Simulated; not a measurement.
# Se3PtPd2Al2, PBE: a self-consistent calculation at fixed positions

Program: an electronic-structure code (development build), plane waves with its own PAW datasets. The cell is a crystal's, with a point defect. It was generated, and needn't be a real material.

## Input

Lengths are in Å, energies in eV and positions fractional. Keys for the starting density, mixing and convergence are left out.

```yaml
crystal:
  lattice:
    - [-0.101388, 5.660673, 0.025305]
    - [5.739818, -0.101388, -0.164953]
    - [2.979587, 2.75504, -5.305679]
  atoms:
    - { symbol: Se, position: [0.357995, 0.373399, 0.760771] }
    - { symbol: Se, position: [0.630538, 0.13094, 0.215219] }
    - { symbol: Pt, position: [0.886574, 0.890508, 0.742291] }
    - { symbol: Se, position: [0.148087, 0.638952, 0.23363] }
    - { symbol: Pd, position: [0.979588, 1.2e-05, 0.998477] }
    - { symbol: Pd, position: [0.765246, 0.234549, 0.446165] }
    - { symbol: Al, position: [0.450227, 0.516544, 0.9904] }
    - { symbol: Al, position: [0.249902, 0.744117, 0.495951] }
kpoints:
  mp_grid: { grid: [4, 4, 4], shift: [0.5, 0.5, 0.5] }
magnetization:
  spin_polarized: false
scf:
  occupations: { method: fermi_dirac }
  lower_state_search: "off"
hamiltonian:
  pseudopotentials: { kind: paw }
  xc: pbe
basis:
  ecutwfc: 420
```

## Result

- Free energy: -43951.2722 eV per cell, -5493.9090 eV per atom (its zero depends on the PAW datasets)
- Energy extrapolated to zero smearing: -43951.1725 eV per cell
- Valence electrons: 108
- k-points at the start of the run: 32
- Spin: not polarised

Electrons near each atom are the smooth valence density's integral over a sphere (radii in Å: Se 1.40, Pt 1.40, Pd 1.40, Al 1.40). The spheres may overlap, only waves up to 11 Å⁻¹ are summed, and the values aren't ionic charges.

| Atom | Electrons |
|---|---|
| Se 1 | 15.34 |
| Se 2 | 15.47 |
| Pt 3 | 17.18 |
| Se 4 | 15.35 |
| Pd 5 | 17.71 |
| Pd 6 | 17.47 |
| Al 7 | 2.43 |
| Al 8 | 2.35 |

Long-wave Fourier components of the smooth valence density, as its integral over the cell times exp(-iG·r), in electrons:

| h k l | d, Å | Re | Im |
|---|---|---|---|
| 0 0 1 | 5.229 | 5.47 | -3.25 |
| 0 1 1 | 5.155 | 8.08 | 11.8 |
| 1 0 0 | 4.992 | 16.5 | 13.2 |
| 1 0 1 | 4.960 | 14.6 | -8.16 |
| 0 1 0 | 4.904 | 17.3 | -13.2 |
| 1 -1 0 | 4.098 | 0.83 | 7.25 |
| 1 1 1 | 3.957 | -0.32 | -1.35 |
| 1 -1 -1 | 3.303 | 21.6 | -50.5 |
| 1 1 2 | 3.211 | 25.6 | -35.1 |
| 1 -1 1 | 3.153 | 20.9 | 48.4 |
| 1 1 0 | 3.103 | 28.7 | 45.6 |
| 0 1 2 | 3.059 | 19.0 | -11.5 |
| 1 0 -1 | 2.978 | 3.97 | -11.0 |
| 1 0 2 | 2.958 | 7.01 | 13.5 |

This state isn't known to be the ground state.
